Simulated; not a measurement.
# LaRbGe3, r2SCAN: a self-consistent calculation at fixed positions

Program: an electronic-structure code (development build), plane waves with its own PAW datasets. The cell is a known structure type with other elements put in, at an estimated volume. It was generated, and needn't be a real material.

## Input

Lengths are in Å, energies in eV and positions fractional. Keys for the starting density, mixing and convergence are left out.

```yaml
crystal:
  lattice:
    - [0.0, 4.84817, 0.0]
    - [4.84817, 0.0, 0.0]
    - [2.424085, 2.424085, -5.536974]
  atoms:
    - { symbol: La, position: [0.0, 0.0, 0.0] }
    - { symbol: Rb, position: [0.6636, 0.6636, 0.6728] }
    - { symbol: Ge, position: [0.43307, 0.43307, 0.13386] }
    - { symbol: Ge, position: [0.75686, 0.25686, 0.48628] }
    - { symbol: Ge, position: [0.25686, 0.75686, 0.48628] }
kpoints:
  mp_grid: { grid: [4, 4, 3], shift: [0.5, 0.5, 0.0] }
magnetization:
  spin_polarized: false
scf:
  occupations: { method: fermi_dirac }
  lower_state_search: "off"
hamiltonian:
  pseudopotentials: { kind: paw }
  xc: r2scan
basis:
  ecutwfc: 500
```

## Result

- Free energy: -22446.5653 eV per cell, -4489.3131 eV per atom (its zero depends on the PAW datasets)
- Energy extrapolated to zero smearing: -22446.4870 eV per cell
- Valence electrons: 62
- k-points at the start of the run: 16
- Spin: not polarised

Electrons near each atom are the smooth valence density's integral over a sphere (radii in Å: La 1.40, Rb 1.40, Ge 1.40). The spheres may overlap, only waves up to 11 Å⁻¹ are summed, and the values aren't ionic charges.

| Atom | Electrons |
|---|---|
| La 1 | 8.11 |
| Rb 2 | 7.95 |
| Ge 3 | 12.75 |
| Ge 4 | 12.81 |
| Ge 5 | 12.81 |

Long-wave Fourier components of the smooth valence density, as its integral over the cell times exp(-iG·r), in electrons:

| h k l | d, Å | Re | Im |
|---|---|---|---|
| 0 0 1 | 5.537 | -11.8 | -5.27 |
| 0 1 0 | 4.441 | -7.19 | 0.49 |
| 0 1 1 | 4.441 | -7.19 | -0.49 |
| 1 0 0 | 4.441 | -7.19 | 0.49 |
| 1 0 1 | 4.441 | -7.19 | -0.49 |
| 1 1 1 | 3.428 | -0.85 | 0.00 |
| 1 -1 0 | 3.428 | -0.87 | 0.00 |
| 0 1 2 | 2.937 | 4.77 | 8.78 |
| 0 1 -1 | 2.937 | 4.77 | -8.79 |
| 1 0 2 | 2.937 | 4.77 | 8.78 |
| 1 0 -1 | 2.937 | 4.77 | -8.79 |
| 1 1 0 | 2.915 | 27.1 | 1.93 |
| 1 1 2 | 2.915 | 27.1 | -1.93 |
| 1 -1 1 | 2.915 | 27.1 | -1.94 |

This state isn't known to be the ground state.
